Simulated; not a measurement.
# Co2B6V2, PBE: a self-consistent calculation at fixed positions

Program: an electronic-structure code (development build), plane waves with its own PAW datasets. The cell is strained, with displaced atoms. It was generated, and needn't be a real material.

## Input

Lengths are in Å, energies in eV and positions fractional. Keys for the starting density, mixing and convergence are left out.

```yaml
crystal:
  lattice:
    - [3.057433, -0.028297, 0.02801]
    - [1.610397, -8.628519, -0.005524]
    - [-0.027457, -0.006632, -2.985048]
  atoms:
    - { symbol: Co, position: [0.214434, 0.587315, 0.75313] }
    - { symbol: Co, position: [0.781256, 0.420612, 0.227866] }
    - { symbol: B, position: [0.616069, 0.690714, 0.763131] }
    - { symbol: B, position: [0.378318, 0.306484, 0.245606] }
    - { symbol: V, position: [0.930404, 0.136768, 0.773306] }
    - { symbol: V, position: [0.106367, 0.86001, 0.235281] }
    - { symbol: B, position: [0.327545, 0.349579, 0.714594] }
    - { symbol: B, position: [0.677502, 0.649421, 0.24242] }
    - { symbol: B, position: [0.564323, 0.936661, 0.731386] }
    - { symbol: B, position: [0.528333, 0.053337, 0.259191] }
kpoints:
  mp_grid: { grid: [6, 2, 6], shift: [0.5, 0.0, 0.5] }
magnetization:
  spin_polarized: false
scf:
  occupations: { method: fermi_dirac }
  lower_state_search: "off"
hamiltonian:
  pseudopotentials: { kind: paw }
  xc: pbe
basis:
  ecutwfc: 420
```

## Result

- Free energy: -17013.6518 eV per cell, -1701.3652 eV per atom (its zero depends on the PAW datasets)
- Energy extrapolated to zero smearing: -17013.5762 eV per cell
- Valence electrons: 78
- k-points at the start of the run: 36
- Spin: not polarised

Electrons near each atom are the smooth valence density's integral over a sphere (radii in Å: Co 1.39, B 1.15, V 1.40). The spheres may overlap, only waves up to 11 Å⁻¹ are summed, and the values aren't ionic charges.

| Atom | Electrons |
|---|---|
| Co 1 | 18.10 |
| Co 2 | 17.99 |
| B 3 | 4.36 |
| B 4 | 4.13 |
| V 5 | 12.71 |
| V 6 | 12.80 |
| B 7 | 3.74 |
| B 8 | 3.83 |
| B 9 | 3.34 |
| B 10 | 3.36 |

Long-wave Fourier components of the smooth valence density, as its integral over the cell times exp(-iG·r), in electrons:

| h k l | d, Å | Re | Im |
|---|---|---|---|
| 0 1 0 | 8.613 | -12.5 | 1.00 |
| 0 2 0 | 4.307 | 9.81 | -0.66 |
| 1 1 0 | 3.019 | 18.8 | -1.06 |
| 1 0 0 | 3.000 | 13.3 | -0.76 |
| 0 0 1 | 2.985 | 3.65 | 0.01 |
| 0 3 0 | 2.871 | -7.57 | -0.23 |
| 0 1 1 | 2.824 | -1.99 | -0.39 |
| 0 1 -1 | 2.816 | 0.81 | -0.90 |
| 1 2 0 | 2.720 | -8.91 | 0.64 |
| 1 -1 0 | 2.677 | -11.1 | -0.23 |
| 0 2 1 | 2.459 | 31.9 | -0.37 |
| 0 2 -1 | 2.448 | -30.8 | 1.03 |
| 1 3 0 | 2.308 | 12.0 | -0.57 |
| 1 -2 0 | 2.265 | 9.56 | 2.87 |

This state isn't known to be the ground state.
